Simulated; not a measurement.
# Rb2F6Ge, PBE: a self-consistent calculation at fixed positions

Program: an electronic-structure code (development build), plane waves with its own PAW datasets. The cell is a crystal's, with a point defect. It was generated, and needn't be a real material.

## Input

Lengths are in Å, energies in eV and positions fractional. Keys for the starting density, mixing and convergence are left out.

```yaml
crystal:
  lattice:
    - [5.959297, 0.006505, 0.00278]
    - [-2.974014, 5.159574, 0.004649]
    - [0.002288, 0.005739, 4.902732]
  atoms:
    - { symbol: Rb, position: [0.334958, 0.669356, 0.688058] }
    - { symbol: Rb, position: [0.654019, 0.318845, 0.307481] }
    - { symbol: F, position: [0.140117, 0.851796, 0.210648] }
    - { symbol: F, position: [0.135379, 0.282645, 0.213648] }
    - { symbol: F, position: [0.714889, 0.855016, 0.218621] }
    - { symbol: F, position: [0.852046, 0.147348, 0.800426] }
    - { symbol: Ge, position: [0.291358, 0.138165, 0.790316] }
    - { symbol: F, position: [0.84873, 0.713363, 0.789363] }
    - { symbol: F, position: [0.982343, 0.981805, 0.006485] }
kpoints:
  mp_grid: { grid: [4, 4, 4], shift: [0.5, 0.0, 0.0] }
magnetization:
  spin_polarized: false
scf:
  occupations: { method: fermi_dirac }
  lower_state_search: "off"
hamiltonian:
  pseudopotentials: { kind: paw }
  xc: pbe
basis:
  ecutwfc: 420
```

## Result

- Free energy: -15670.1198 eV per cell, -1741.1244 eV per atom (its zero depends on the PAW datasets)
- Energy extrapolated to zero smearing: -15669.9632 eV per cell
- Valence electrons: 74
- k-points at the start of the run: 32
- Spin: not polarised

Electrons near each atom are the smooth valence density's integral over a sphere (radii in Å: Rb 1.40, F 0.96, Ge 1.40). The spheres may overlap, only waves up to 11 Å⁻¹ are summed, and the values aren't ionic charges.

| Atom | Electrons |
|---|---|
| Rb 1 | 7.48 |
| Rb 2 | 7.47 |
| F 3 | 6.60 |
| F 4 | 6.58 |
| F 5 | 6.61 |
| F 6 | 6.59 |
| Ge 7 | 12.51 |
| F 8 | 6.59 |
| F 9 | 6.62 |

Long-wave Fourier components of the smooth valence density, as the integral over the cell of the density times exp(-iG·r), in electrons:

| h k l | d, Å | Re | Im |
|---|---|---|---|
| 1 0 0 | 5.166 | 10.9 | -3.78 |
| 0 1 0 | 5.163 | 16.9 | -3.26 |
| 1 -1 0 | 5.157 | 15.3 | -4.25 |
| 0 0 1 | 4.903 | 12.3 | 4.25 |
| 1 0 1 | 3.560 | 15.6 | -2.01 |
| 0 1 1 | 3.559 | 12.8 | 1.51 |
| 1 -1 -1 | 3.554 | 7.91 | -2.83 |
| 1 0 -1 | 3.553 | 5.22 | 1.83 |
| 1 -1 1 | 3.552 | 13.1 | 0.88 |
| 0 1 -1 | 3.551 | 9.07 | -2.83 |
| 1 1 0 | 2.983 | 0.78 | -0.26 |
| 2 -1 0 | 2.980 | 0.37 | 0.61 |
| 1 -2 0 | 2.978 | 8.42 | -2.42 |
| 2 0 0 | 2.583 | -14.8 | 2.68 |

This state isn't known to be the ground state.
